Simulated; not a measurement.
# BaPtSi3, PBE: a self-consistent calculation at fixed positions

Program: an electronic-structure code (development build), plane waves with its own PAW datasets. The cell is a known structure type with other elements put in, at an estimated volume. It was generated, and needn't be a real material.

## Input

Lengths are in Å, energies in eV and positions fractional. Keys for the starting density, mixing and convergence are left out.

```yaml
crystal:
  lattice:
    - [0.0, 4.494334, 0.0]
    - [4.494334, 0.0, 0.0]
    - [2.247167, 2.247167, -5.039384]
  atoms:
    - { symbol: Ba, position: [0.0, 0.0, 0.0] }
    - { symbol: Pt, position: [0.6479, 0.6479, 0.7042] }
    - { symbol: Si, position: [0.4004, 0.4004, 0.1992] }
    - { symbol: Si, position: [0.7537, 0.2537, 0.4926] }
    - { symbol: Si, position: [0.2537, 0.7537, 0.4926] }
kpoints:
  mp_grid: { grid: [5, 5, 4], shift: [0.0, 0.0, 0.5] }
magnetization:
  spin_polarized: false
scf:
  occupations: { method: gaussian, width: 0.0733 }
  lower_state_search: "off"
hamiltonian:
  pseudopotentials: { kind: paw }
  xc: pbe
basis:
  ecutwfc: 420
```

## Result

- Free energy: -20383.0688 eV per cell, -4076.6138 eV per atom (its zero depends on the PAW datasets)
- Energy extrapolated to zero smearing: -20383.0658 eV per cell
- Valence electrons: 40
- k-points at the start of the run: 30
- Spin: not polarised

Electrons near each atom are the smooth valence density's integral over a sphere (radii in Å: Ba 1.40, Pt 1.40, Si 1.40). The spheres may overlap, only waves up to 11 Å⁻¹ are summed, and the values aren't ionic charges.

| Atom | Electrons |
|---|---|
| Ba 1 | 7.45 |
| Pt 2 | 17.18 |
| Si 3 | 3.29 |
| Si 4 | 3.32 |
| Si 5 | 3.32 |

Long-wave Fourier components of the smooth valence density, as its integral over the cell times exp(-iG·r), in electrons:

| h k l | d, Å | Re | Im |
|---|---|---|---|
| 0 0 1 | 5.039 | -1.91 | 11.6 |
| 0 1 0 | 4.105 | -4.39 | 9.73 |
| 0 1 1 | 4.105 | -4.39 | -9.73 |
| 1 0 0 | 4.105 | -4.39 | 9.73 |
| 1 0 1 | 4.105 | -4.39 | -9.73 |
| 1 1 1 | 3.178 | 13.9 | 0.00 |
| 1 -1 0 | 3.178 | 13.9 | 0.00 |
| 0 1 2 | 2.691 | 12.0 | -2.63 |
| 0 1 -1 | 2.691 | 12.0 | 2.64 |
| 1 0 2 | 2.691 | 12.0 | -2.63 |
| 1 0 -1 | 2.691 | 12.0 | 2.64 |
| 1 1 0 | 2.688 | 1.57 | -8.65 |
| 1 1 2 | 2.688 | 1.57 | 8.65 |
| 1 -1 1 | 2.688 | 1.57 | 8.65 |

This state isn't known to be the ground state.
